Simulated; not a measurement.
# Ti2O2, r2SCAN +U: a self-consistent calculation at fixed positions

Program: an electronic-structure code (development build), plane waves with its own PAW datasets. The cell is a known structure type with other elements put in, at an estimated volume. It was generated, and needn't be a real material.

## Input

Lengths are in Å, energies in eV and positions fractional. Keys for the starting density, mixing and convergence are left out.

```yaml
crystal:
  lattice:
    - [4.47869066, 2.23934533, 2.23934533]
    - [2.23934533, 4.47869066, 2.23934533]
    - [2.23934533, 2.23934533, 4.47869066]
  atoms:
    - { symbol: Ti, position: [0.0, 0.0, 0.0], spin: 2.0 }
    - { symbol: Ti, position: [0.5, 0.5, 0.5], spin: -2.0 }
    - { symbol: O, position: [0.25, 0.25, 0.25] }
    - { symbol: O, position: [0.75, 0.75, 0.75] }
kpoints:
  mp_grid: { grid: [7, 7, 7], shift: [0.5, 0.5, 0.5] }
magnetization:
  spin_polarized: true
scf:
  occupations: { method: fermi_dirac }
hamiltonian:
  pseudopotentials: { kind: paw }
  xc: r2scan
  hubbard:
    projectors: all-electron-ortho-atomic
    sites: [{ species: Ti, l: d, u_eff: 6.47 }]
basis:
  ecutwfc: 500
```

## Result

- Free energy: -6145.2178 eV per cell, -1536.3044 eV per atom (its zero depends on the PAW datasets)
- Energy extrapolated to zero smearing: -6145.2178 eV per cell
- Valence electrons: 36
- k-points at the start of the run: 172 (the crystal's symmetry wasn't imposed)
- Spin: collinear
- Total spin moment of the cell: about 0.0 μB

Electrons near each atom are the smooth valence density's integral over a sphere (radii in Å: Ti 1.40, O 0.95). The spheres may overlap, only waves up to 11 Å⁻¹ are summed, and the values aren't ionic charges. The spin moments are the program's own, from other spheres that don't overlap.

| Atom | Electrons | Spin moment, μB |
|---|---|---|
| Ti 1 | 10.96 | 1.45 |
| Ti 2 | 10.96 | -1.45 |
| O 3 | 5.82 | 0.00 |
| O 4 | 5.82 | 0.00 |

Long-wave Fourier components of the smooth valence density, as its integral over the cell times exp(-iG·r), in electrons:

| h k l | d, Å | Re | Im |
|---|---|---|---|
| 2 2 2 | 2.586 | 4.80 | 0.00 |
| 0 1 1 | 2.586 | 4.96 | 0.00 |
| 1 0 1 | 2.586 | 4.80 | 0.00 |
| 1 1 0 | 2.586 | 4.80 | 0.00 |
| 1 1 2 | 2.239 | 18.4 | 0.00 |
| 1 2 1 | 2.239 | 18.4 | 0.00 |
| 2 1 1 | 2.239 | 18.4 | 0.00 |
| 3 2 3 | 1.583 | 10.6 | 0.00 |
| 3 3 2 | 1.583 | 10.6 | 0.00 |
| 0 1 -1 | 1.583 | 10.6 | 0.00 |
| 1 0 -1 | 1.583 | 11.1 | 0.00 |
| 1 -1 0 | 1.583 | 11.1 | 0.00 |
| 2 3 3 | 1.583 | 11.1 | 0.00 |
| 3 3 4 | 1.350 | 2.06 | 0.00 |

This state isn't known to be the ground state.
